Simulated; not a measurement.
# I3Pd3Cu3, PBE: a self-consistent calculation at fixed positions

Program: an electronic-structure code (development build), plane waves with its own PAW datasets. The cell is a known structure type with other elements put in, at an estimated volume. It was generated, and needn't be a real material.

## Input

Lengths are in Å, energies in eV and positions fractional. Keys for the starting density, mixing and convergence are left out.

```yaml
crystal:
  lattice:
    - [3.900849, 6.756469, 0.0]
    - [-3.900849, 6.756469, 0.0]
    - [0.0, 0.0, 3.940773]
  atoms:
    - { symbol: I, position: [0.585, 0.415, 0.5] }
    - { symbol: I, position: [0.415, 0.0, 0.5] }
    - { symbol: I, position: [0.0, 0.585, 0.5] }
    - { symbol: Pd, position: [0.0, 0.0, 0.5] }
    - { symbol: Pd, position: [0.3333, 0.3334, 0.0] }
    - { symbol: Pd, position: [0.6667, 0.6666, 0.0] }
    - { symbol: Cu, position: [0.245, 0.755, 0.0] }
    - { symbol: Cu, position: [0.755, 0.0, 0.0] }
    - { symbol: Cu, position: [0.0, 0.245, 0.0] }
kpoints:
  mp_grid: { grid: [3, 3, 5], shift: [0.0, 0.0, 0.0] }
magnetization:
  spin_polarized: false
scf:
  occupations: { method: fermi_dirac }
  lower_state_search: "off"
hamiltonian:
  pseudopotentials: { kind: paw }
  xc: pbe
basis:
  ecutwfc: 420
```

## Result

- Free energy: -63329.4401 eV per cell, -7036.6045 eV per atom (its zero depends on the PAW datasets)
- Energy extrapolated to zero smearing: -63329.3346 eV per cell
- Valence electrons: 162
- k-points at the start of the run: 12
- Spin: not polarised

Electrons near each atom are the smooth valence density's integral over a sphere (radii in Å: I 1.40, Pd 1.40, Cu 1.40). The spheres may overlap, only waves up to 11 Å⁻¹ are summed, and the values aren't ionic charges.

| Atom | Electrons |
|---|---|
| I 1 | 14.94 |
| I 2 | 14.94 |
| I 3 | 14.94 |
| Pd 4 | 17.03 |
| Pd 5 | 16.99 |
| Pd 6 | 16.99 |
| Cu 7 | 18.08 |
| Cu 8 | 18.08 |
| Cu 9 | 18.08 |

Long-wave Fourier components of the smooth valence density, as its integral over the cell times exp(-iG·r), in electrons:

| h k l | d, Å | Re | Im |
|---|---|---|---|
| 1 0 0 | 6.756 | 8.20 | 0.00 |
| 1 1 0 | 6.756 | 8.20 | 0.00 |
| 0 1 0 | 6.756 | 8.18 | 0.00 |
| 0 0 1 | 3.941 | 25.4 | 0.00 |
| 2 1 0 | 3.901 | 11.3 | -8.01 |
| 1 2 0 | 3.901 | 11.3 | 8.01 |
| 1 -1 0 | 3.901 | 11.3 | 8.01 |
| 1 0 1 | 3.404 | -1.14 | 0.00 |
| 1 0 -1 | 3.404 | -1.14 | 0.00 |
| 1 1 1 | 3.404 | -1.14 | 0.00 |
| 1 1 -1 | 3.404 | -1.14 | 0.00 |
| 0 1 1 | 3.404 | -1.16 | 0.00 |
| 0 1 -1 | 3.404 | -1.16 | 0.00 |
| 2 0 0 | 3.378 | 6.50 | 0.00 |

This state isn't known to be the ground state.
